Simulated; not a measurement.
# Ba2Ti2O6, r2SCAN +U: a self-consistent calculation at fixed positions

Program: an electronic-structure code (development build), plane waves with its own PAW datasets. The cell matches entry 9014074 of the Crystallography Open Database, at 1.009 times its volume per atom.

## Input

Lengths are in Å, energies in eV and positions fractional. Keys for the starting density, mixing and convergence are left out.

```yaml
crystal:
  lattice:
    - [4.02615052, 0.01013952, 4.01596086]
    - [0.01015958, 4.01598092, 0.0]
    - [4.00583137, -0.01013952, -4.01596086]
  atoms:
    - { symbol: Ba, position: [0.0, 0.0, 0.0] }
    - { symbol: Ba, position: [0.5, 0.0, 0.5] }
    - { symbol: Ti, position: [0.487, 0.487, 0.0] }
    - { symbol: Ti, position: [0.987, 0.487, 0.5] }
    - { symbol: O, position: [0.26405, 0.5092, 0.24515] }
    - { symbol: O, position: [0.76405, 0.5092, 0.74515] }
    - { symbol: O, position: [0.26405, 0.5092, 0.75485] }
    - { symbol: O, position: [0.76405, 0.5092, 0.25485] }
    - { symbol: O, position: [0.0092, 0.0189, 0.5] }
    - { symbol: O, position: [0.5092, 0.0189, 0.0] }
kpoints:
  mp_grid: { grid: [3, 5, 3], shift: [0.0, 0.0, 0.5] }
magnetization:
  spin_polarized: false
scf:
  occupations: { method: fermi_dirac }
hamiltonian:
  pseudopotentials: { kind: paw }
  xc: r2scan
  hubbard:
    projectors: all-electron-ortho-atomic
    sites: [{ species: Ti, l: d, u_eff: 1.39 }]
basis:
  ecutwfc: 500
```

## Result

- Free energy: -20365.2523 eV per cell, -2036.5252 eV per atom (its zero depends on the PAW datasets)
- Energy extrapolated to zero smearing: -20365.2523 eV per cell
- Valence electrons: 80
- k-points at the start of the run: 16
- Spin: not polarised

Electrons near each atom are the smooth valence density's integral over a sphere (radii in Å: Ba 1.40, Ti 1.40, O 0.95). The spheres may overlap, only waves up to 11 Å⁻¹ are summed, and the values aren't ionic charges.

| Atom | Electrons |
|---|---|
| Ba 1 | 7.44 |
| Ba 2 | 7.44 |
| Ti 3 | 11.79 |
| Ti 4 | 11.79 |
| O 5 | 5.75 |
| O 6 | 5.75 |
| O 7 | 5.75 |
| O 8 | 5.75 |
| O 9 | 5.75 |
| O 10 | 5.75 |

Eigenvalues of the Hubbard occupation matrices (for one spin):

- Ti 3 3d: 0.18 0.19 0.19 0.28 0.28
- Ti 4 3d: 0.18 0.19 0.19 0.28 0.28

Long-wave Fourier components of the smooth valence density, as its integral over the cell times exp(-iG·r), in electrons:

| h k l | d, Å | Re | Im |
|---|---|---|---|
| 0 1 0 | 4.016 | -17.0 | -1.48 |
| 1 0 1 | 4.016 | -17.0 | -1.48 |
| 1 0 -1 | 4.016 | -17.0 | -1.48 |
| 1 1 1 | 2.843 | 11.0 | 4.39 |
| 1 1 -1 | 2.843 | 11.0 | 4.39 |
| 2 0 0 | 2.843 | 11.0 | 4.39 |
| 1 -1 1 | 2.836 | 11.0 | 0.00 |
| 1 -1 -1 | 2.836 | 11.0 | 0.00 |
| 0 0 2 | 2.836 | 11.0 | 0.00 |
| 2 1 0 | 2.325 | 14.1 | -8.02 |
| 0 1 2 | 2.317 | 14.3 | -2.68 |
| 0 1 -2 | 2.317 | 14.3 | -2.68 |
| 2 -1 0 | 2.317 | 14.3 | -2.68 |
| 0 2 0 | 2.008 | 29.5 | -1.37 |

This state isn't known to be the ground state.
